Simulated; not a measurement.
# CrCl2, PBEsol with spin-orbit coupling: a self-consistent calculation at fixed positions

Program: an electronic-structure code (development build), plane waves with its own PAW datasets. The cell is a known structure type with other elements put in, at an estimated volume. It was generated, and needn't be a real material.

## Input

Lengths are in Å, energies in eV and positions fractional. Keys for the starting density, mixing and convergence are left out.

```yaml
crystal:
  lattice:
    - [1.08999982, -1.58714226, -3.13349783]
    - [0.0, 1.92538509, -3.13349783]
    - [5.1145774, 1.58714226, 3.13349783]
  atoms:
    - { symbol: Cr, position: [0.0, 0.0, 0.0], spin: 3, spin_axis: [0.82432, 0.2558, 0.50503] }
    - { symbol: Cl, position: [0.25, 0.25, 0.75] }
    - { symbol: Cl, position: [0.75, 0.75, 0.25] }
kpoints:
  mp_grid: { grid: [6, 6, 3], shift: [0.5, 0.5, 0.5] }
magnetization:
  noncollinear: true
  spin_orbit: true
scf:
  occupations: { method: fermi_dirac }
hamiltonian:
  pseudopotentials: { kind: paw_fr }
  xc: pbesol
basis:
  ecutwfc: 420
```

## Result

- Free energy: -5473.2441 eV per cell, -1824.4147 eV per atom (its zero depends on the PAW datasets)
- Energy extrapolated to zero smearing: -5473.1874 eV per cell
- Valence electrons: 28
- k-points at the start of the run: 54
- Spin: spinor wavefunctions
- Total spin moment of the cell: about (3.3, 1.0, 2.0) μB

Electrons near each atom are the smooth valence density's integral over a sphere (radii in Å: Cr 1.40, Cl 1.28). The spheres may overlap, only waves up to 11 Å⁻¹ are summed, and the values aren't ionic charges. The spin moments are the program's own, under a smooth weight round each atom that overlaps its neighbours', so an atom can show some of a neighbour's spin and they needn't add up to the total.

| Atom | Electrons | Spin moment (x, y, z), μB |
|---|---|---|
| Cr 1 | 12.87 | 2.77, 0.86, 1.69 |
| Cl 2 | 6.19 | 0.04, 0.01, 0.03 |
| Cl 3 | 6.19 | 0.04, 0.01, 0.03 |

Long-wave Fourier components of the smooth valence density, as the integral over the cell of the density times exp(-iG·r), in electrons:

| h k l | d, Å | Re | Im |
|---|---|---|---|
| 0 0 1 | 5.830 | 12.2 | 0.00 |
| 1 0 0 | 3.134 | 9.56 | 0.00 |
| 0 1 0 | 3.134 | 9.56 | 0.00 |
| 1 1 -1 | 3.134 | 9.56 | 0.00 |
| 1 0 -1 | 2.993 | 2.39 | 0.00 |
| 0 1 -1 | 2.993 | 2.39 | 0.00 |
| 1 1 0 | 2.993 | 2.39 | 0.00 |
| 0 0 2 | 2.915 | 2.54 | 0.00 |
| 1 0 1 | 2.574 | 13.8 | 0.00 |
| 0 1 1 | 2.574 | 13.8 | 0.00 |
| 1 1 -2 | 2.574 | 13.8 | 0.00 |
| 0 1 -2 | 2.355 | 7.76 | 0.00 |
| 1 1 1 | 2.355 | 7.76 | 0.00 |
| 1 0 -2 | 2.355 | 7.76 | 0.00 |

This state isn't known to be the ground state.
